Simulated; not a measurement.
# Br8Pb4, r2SCAN: a self-consistent calculation at fixed positions

Program: an electronic-structure code (development build), plane waves with its own PAW datasets. The cell matches entry 1530324 of the Crystallography Open Database, at 0.973 times its volume per atom.

## Input

Lengths are in Å, energies in eV and positions fractional. Keys for the starting density, mixing and convergence are left out.

```yaml
crystal:
  lattice:
    - [7.984428, 0.0, 0.0]
    - [0.0, 9.451724, 0.0]
    - [0.0, 0.0, 4.688115]
  atoms:
    - { symbol: Br, position: [0.8576, 0.0778, 0.25] }
    - { symbol: Br, position: [0.1424, 0.9222, 0.75] }
    - { symbol: Br, position: [0.3576, 0.4222, 0.25] }
    - { symbol: Br, position: [0.6424, 0.5778, 0.75] }
    - { symbol: Br, position: [0.4807, 0.8376, 0.25] }
    - { symbol: Br, position: [0.5193, 0.1624, 0.75] }
    - { symbol: Br, position: [0.9807, 0.6624, 0.25] }
    - { symbol: Br, position: [0.0193, 0.3376, 0.75] }
    - { symbol: Pb, position: [0.2657, 0.0884, 0.25] }
    - { symbol: Pb, position: [0.7343, 0.9116, 0.75] }
    - { symbol: Pb, position: [0.7657, 0.4116, 0.25] }
    - { symbol: Pb, position: [0.2343, 0.5884, 0.75] }
kpoints:
  mp_grid: { grid: [3, 2, 4], shift: [0.0, 0.5, 0.5] }
magnetization:
  spin_polarized: false
scf:
  occupations: { method: fermi_dirac }
  lower_state_search: "off"
hamiltonian:
  pseudopotentials: { kind: paw }
  xc: r2scan
basis:
  ecutwfc: 500
```

## Result

- Free energy: -70038.8955 eV per cell, -5836.5746 eV per atom (its zero depends on the PAW datasets)
- Energy extrapolated to zero smearing: -70038.8955 eV per cell
- Valence electrons: 112
- k-points at the start of the run: 4
- Spin: not polarised

Electrons near each atom are the smooth valence density's integral over a sphere (radii in Å: Br 1.40, Pb 1.40). The spheres may overlap, only waves up to 11 Å⁻¹ are summed, and the values aren't ionic charges.

| Atom | Electrons |
|---|---|
| Br 1 | 6.12 |
| Br 2 | 6.12 |
| Br 3 | 6.12 |
| Br 4 | 6.12 |
| Br 5 | 6.09 |
| Br 6 | 6.09 |
| Br 7 | 6.09 |
| Br 8 | 6.09 |
| Pb 9 | 11.76 |
| Pb 10 | 11.76 |
| Pb 11 | 11.76 |
| Pb 12 | 11.76 |

Long-wave Fourier components of the smooth valence density, as its integral over the cell times exp(-iG·r), in electrons:

| h k l | d, Å | Re | Im |
|---|---|---|---|
| 1 1 0 | 6.099 | -3.11 | 0.00 |
| 1 -1 0 | 6.099 | -3.11 | 0.00 |
| 0 2 0 | 4.726 | 20.5 | 0.00 |
| 0 1 1 | 4.200 | -13.5 | 0.00 |
| 0 1 -1 | 4.200 | 13.5 | 0.00 |
| 1 2 0 | 4.067 | -20.6 | 0.00 |
| 1 -2 0 | 4.067 | 20.6 | 0.00 |
| 2 0 0 | 3.992 | -23.8 | 0.00 |
| 1 1 1 | 3.717 | -20.1 | 0.00 |
| 1 1 -1 | 3.717 | 20.1 | 0.00 |
| 1 -1 1 | 3.717 | -20.1 | 0.00 |
| 1 -1 -1 | 3.717 | 20.1 | 0.00 |
| 2 1 0 | 3.678 | 7.61 | 0.00 |
| 2 -1 0 | 3.678 | -7.61 | 0.00 |

This state isn't known to be the ground state.
